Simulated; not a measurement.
# Cd3Nb, revPBE +U with spin-orbit coupling: a self-consistent calculation at fixed positions

Program: an electronic-structure code (development build), plane waves with its own PAW datasets. The cell matches entry 2310296 of the Crystallography Open Database, at 0.999 times its volume per atom.

## Input

Lengths are in Å, energies in eV and positions fractional. Keys for the starting density, mixing and convergence are left out.

```yaml
crystal:
  lattice:
    - [4.213551, 0.0, 0.0]
    - [0.0, 4.213551, 0.0]
    - [0.0, 0.0, 4.213551]
  atoms:
    - { symbol: Cd, position: [0.0, 0.5, 0.5] }
    - { symbol: Cd, position: [0.5, 0.0, 0.5] }
    - { symbol: Cd, position: [0.5, 0.5, 0.0] }
    - { symbol: Nb, position: [0.0, 0.0, 0.0] }
kpoints:
  mp_grid: { grid: [4, 4, 4], shift: [0.0, 0.0, 0.0] }
magnetization:
  noncollinear: true
  spin_orbit: true
scf:
  occupations: { method: fermi_dirac }
hamiltonian:
  pseudopotentials: { kind: paw_fr }
  xc: revpbe
  hubbard:
    projectors: all-electron-ortho-atomic
    sites: [{ species: Nb, l: d, u_eff: 1.39 }]
    double_counting: amf
basis:
  ecutwfc: 420
```

## Result

- Free energy: -29346.4330 eV per cell, -7336.6083 eV per atom (its zero depends on the PAW datasets)
- Energy extrapolated to zero smearing: -29346.4138 eV per cell
- Valence electrons: 73
- k-points at the start of the run: 10
- Spin: spinor wavefunctions, with every site's spin moment under 0.01 μB

Electrons near each atom are the smooth valence density's integral over a sphere (radii in Å: Cd 1.40, Nb 1.40). The spheres may overlap, only waves up to 11 Å⁻¹ are summed, and the values aren't ionic charges.

| Atom | Electrons |
|---|---|
| Cd 1 | 18.95 |
| Cd 2 | 18.95 |
| Cd 3 | 18.95 |
| Nb 4 | 11.20 |

Eigenvalues of the Hubbard occupation matrices (spin and orbital together):

- Nb 4 4d: 0.44 0.44 0.44 0.44 0.57 0.57 0.60 0.60 0.60 0.60

Long-wave Fourier components of the smooth valence density, as its integral over the cell times exp(-iG·r), in electrons:

| h k l | d, Å | Re | Im |
|---|---|---|---|
| 0 0 1 | 4.214 | -6.93 | 0.00 |
| 0 1 0 | 4.214 | -6.93 | 0.00 |
| 1 0 0 | 4.214 | -6.93 | 0.00 |
| 0 1 1 | 2.979 | -6.77 | 0.00 |
| 0 1 -1 | 2.979 | -6.77 | 0.00 |
| 1 0 1 | 2.979 | -6.77 | 0.00 |
| 1 0 -1 | 2.979 | -6.77 | 0.00 |
| 1 1 0 | 2.979 | -6.77 | 0.00 |
| 1 -1 0 | 2.979 | -6.77 | 0.00 |
| 1 1 1 | 2.433 | 39.2 | 0.00 |
| 1 1 -1 | 2.433 | 39.2 | 0.00 |
| 1 -1 1 | 2.433 | 39.2 | 0.00 |
| 1 -1 -1 | 2.433 | 39.2 | 0.00 |
| 0 0 2 | 2.107 | 33.4 | 0.00 |

This state isn't known to be the ground state.
